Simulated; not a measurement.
# Mo2Te2Co2, PBE: a self-consistent calculation at fixed positions

Program: an electronic-structure code (development build), plane waves with its own PAW datasets. The cell matches entry 1521136 of the Crystallography Open Database, at 1.023 times its volume per atom.

## Input

Lengths are in Å, energies in eV and positions fractional. Keys for the starting density, mixing and convergence are left out.

```yaml
crystal:
  lattice:
    - [5.283292, 0.0, 0.0]
    - [0.0, 5.09063, 0.0]
    - [0.0, 0.0, 8.910819]
  atoms:
    - { symbol: Mo, position: [0.0, 0.0, 0.5498] }
    - { symbol: Mo, position: [0.5, 0.5, 0.4502] }
    - { symbol: Te, position: [0.0, 0.0, 0.0127] }
    - { symbol: Te, position: [0.5, 0.5, 0.9873] }
    - { symbol: Co, position: [0.0, 0.5, 0.2725] }
    - { symbol: Co, position: [0.5, 0.0, 0.7275] }
kpoints:
  mp_grid: { grid: [4, 4, 2], shift: [0.0, 0.5, 0.5] }
magnetization:
  spin_polarized: false
scf:
  occupations: { method: fermi_dirac }
  lower_state_search: "off"
hamiltonian:
  pseudopotentials: { kind: paw }
  xc: pbe
basis:
  ecutwfc: 420
```

## Result

- Free energy: -34106.7969 eV per cell, -5684.4661 eV per atom (its zero depends on the PAW datasets)
- Energy extrapolated to zero smearing: -34106.4722 eV per cell
- Valence electrons: 94
- k-points at the start of the run: 6
- Spin: not polarised

Electrons near each atom are the smooth valence density's integral over a sphere (radii in Å: Mo 1.40, Te 1.40, Co 1.39). The spheres may overlap, only waves up to 11 Å⁻¹ are summed, and the values aren't ionic charges.

| Atom | Electrons |
|---|---|
| Mo 1 | 11.92 |
| Mo 2 | 11.92 |
| Te 3 | 13.77 |
| Te 4 | 13.77 |
| Co 5 | 15.80 |
| Co 6 | 15.80 |

Long-wave Fourier components of the smooth valence density, as its integral over the cell times exp(-iG·r), in electrons:

| h k l | d, Å | Re | Im |
|---|---|---|---|
| 0 0 1 | 8.911 | 0.48 | 0.00 |
| 1 0 1 | 4.545 | 0.00 | -24.6 |
| 1 0 -1 | 4.545 | 0.00 | 24.6 |
| 0 0 2 | 4.455 | 12.7 | 0.00 |
| 0 1 1 | 4.420 | 0.00 | 33.1 |
| 0 1 -1 | 4.420 | 0.00 | -33.1 |
| 1 1 0 | 3.666 | 12.4 | 0.00 |
| 1 -1 0 | 3.666 | 12.4 | 0.00 |
| 1 0 2 | 3.406 | 0.00 | -5.57 |
| 1 0 -2 | 3.406 | 0.00 | 5.57 |
| 1 1 1 | 3.390 | 8.18 | 0.00 |
| 1 1 -1 | 3.390 | 8.18 | 0.00 |
| 1 -1 1 | 3.390 | 8.18 | 0.00 |
| 1 -1 -1 | 3.390 | 8.18 | 0.00 |

This state isn't known to be the ground state.
